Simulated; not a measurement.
# Ge2Lu, r2SCAN: a self-consistent calculation at fixed positions

Program: an electronic-structure code (development build), plane waves with its own PAW datasets. The cell is a crystal's, with a point defect. It was generated, and needn't be a real material.

## Input

Lengths are in Å, energies in eV and positions fractional. Keys for the starting density, mixing and convergence are left out.

```yaml
crystal:
  lattice:
    - [3.538887, -0.039222, -3.364721]
    - [-0.079044, 3.565587, -0.039822]
    - [3.690384, -0.118866, 3.516218]
  atoms:
    - { symbol: Ge, position: [0.975391, 0.489281, 0.513008] }
    - { symbol: Ge, position: [0.490409, 0.525556, 0.020248] }
    - { symbol: Lu, position: [0.023102, 0.013058, 0.024211] }
kpoints:
  mp_grid: { grid: [4, 5, 4], shift: [0.5, 0.5, 0.5] }
magnetization:
  spin_polarized: false
scf:
  occupations: { method: gaussian, width: 0.1096 }
  lower_state_search: "off"
hamiltonian:
  pseudopotentials: { kind: paw }
  xc: r2scan
basis:
  ecutwfc: 500
```

## Result

- Free energy: -23349.3835 eV per cell, -7783.1278 eV per atom (its zero depends on the PAW datasets)
- Energy extrapolated to zero smearing: -23349.3766 eV per cell
- Valence electrons: 53
- k-points at the start of the run: 40
- Spin: not polarised

Electrons near each atom are the smooth valence density's integral over a sphere (radii in Å: Ge 1.40, Lu 1.40). The spheres may overlap, only waves up to 11 Å⁻¹ are summed, and the values aren't ionic charges.

| Atom | Electrons |
|---|---|
| Ge 1 | 12.61 |
| Ge 2 | 12.70 |
| Lu 3 | 22.76 |

Long-wave Fourier components of the smooth valence density, as its integral over the cell times exp(-iG·r), in electrons:

| h k l | d, Å | Re | Im |
|---|---|---|---|
| 0 0 1 | 5.087 | 21.0 | -3.78 |
| 1 0 0 | 4.877 | 20.7 | -1.95 |
| 1 0 1 | 3.610 | -3.16 | -5.61 |
| 0 1 0 | 3.562 | -2.28 | -0.56 |
| 1 0 -1 | 3.438 | -1.86 | -4.24 |
| 0 1 -1 | 2.984 | 16.8 | 2.94 |
| 1 -1 0 | 2.896 | 16.4 | 0.21 |
| 1 1 0 | 2.857 | 16.3 | -6.71 |
| 0 1 1 | 2.857 | 16.4 | -1.32 |
| 1 -1 1 | 2.592 | 32.8 | -2.47 |
| 0 0 2 | 2.543 | 31.8 | -8.24 |
| 1 1 -1 | 2.501 | 31.9 | 1.65 |
| 1 1 1 | 2.482 | 30.7 | -6.34 |
| 1 -1 -1 | 2.448 | 31.2 | 5.62 |

This state isn't known to be the ground state.
